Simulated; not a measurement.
# Pb2Cs2Au4Cl2, a composed functional: a self-consistent calculation at fixed positions

Program: an electronic-structure code (development build), plane waves with its own PAW datasets. The cell is a known structure type with other elements put in, then strained and with its atoms displaced. It was generated, and needn't be a real material.

## Input

Lengths are in Å, energies in eV and positions fractional. Keys for the starting density, mixing and convergence are left out.

```yaml
crystal:
  lattice:
    - [5.173374, 0.033086, 0.000643]
    - [0.089293, 14.094979, 0.169525]
    - [-0.186706, 0.055868, 4.754604]
  atoms:
    - { symbol: Pb, position: [0.999769, 0.997012, 0.496923] }
    - { symbol: Pb, position: [0.994604, 0.49833, 0.499775] }
    - { symbol: Cs, position: [0.365703, 0.250072, 0.481997] }
    - { symbol: Cs, position: [0.637555, 0.748735, 0.510899] }
    - { symbol: Au, position: [0.986971, 0.147521, 0.997337] }
    - { symbol: Au, position: [0.001077, 0.638275, 0.003625] }
    - { symbol: Au, position: [0.008409, 0.85915, 0.003325] }
    - { symbol: Au, position: [0.001915, 0.358907, 0.996777] }
    - { symbol: Cl, position: [0.504327, 0.000579, 0.494645] }
    - { symbol: Cl, position: [0.494769, 0.499925, 0.500187] }
kpoints:
  mp_grid: { grid: [4, 2, 4], shift: [0.5, 0.0, 0.0] }
magnetization:
  spin_polarized: false
scf:
  occupations: { method: fermi_dirac }
  lower_state_search: "off"
hamiltonian:
  pseudopotentials: { kind: paw }
  xc: { exchange: { rpbe: 0.45, slater: 0.55 }, correlation: pbe }
basis:
  ecutwfc: 420
```

## Result

- Free energy: -88380.2501 eV per cell, -8838.0250 eV per atom (its zero depends on the PAW datasets)
- Energy extrapolated to zero smearing: -88380.2077 eV per cell
- Valence electrons: 136
- k-points at the start of the run: 16
- Spin: not polarised

Electrons near each atom are the smooth valence density's integral over a sphere (radii in Å: Pb 1.40, Cs 1.40, Au 1.40, Cl 1.28). The spheres may overlap, only waves up to 11 Å⁻¹ are summed, and the values aren't ionic charges.

| Atom | Electrons |
|---|---|
| Pb 1 | 11.93 |
| Pb 2 | 11.95 |
| Cs 3 | 6.68 |
| Cs 4 | 6.68 |
| Au 5 | 17.70 |
| Au 6 | 17.70 |
| Au 7 | 17.70 |
| Au 8 | 17.71 |
| Cl 9 | 6.24 |
| Cl 10 | 6.24 |

Long-wave Fourier components of the smooth valence density, as its integral over the cell times exp(-iG·r), in electrons:

| h k l | d, Å | Re | Im |
|---|---|---|---|
| 0 1 0 | 14.091 | -0.90 | -0.61 |
| 0 2 0 | 7.045 | 8.00 | 0.79 |
| 1 0 0 | 5.169 | 66.9 | 0.60 |
| 1 1 0 | 4.874 | -7.71 | 0.02 |
| 1 -1 0 | 4.832 | 6.25 | 0.74 |
| 0 0 1 | 4.754 | 19.6 | -0.75 |
| 0 3 0 | 4.697 | -1.02 | 2.70 |
| 0 1 1 | 4.537 | -0.62 | -1.03 |
| 0 1 -1 | 4.472 | -0.62 | -0.26 |
| 1 2 0 | 4.195 | 5.58 | 0.99 |
| 1 -2 0 | 4.141 | 1.41 | -0.74 |
| 0 2 1 | 3.985 | -31.2 | -0.41 |
| 0 2 -1 | 3.897 | -30.7 | -0.11 |
| 1 0 -1 | 3.570 | 50.7 | -0.20 |

This state isn't known to be the ground state.
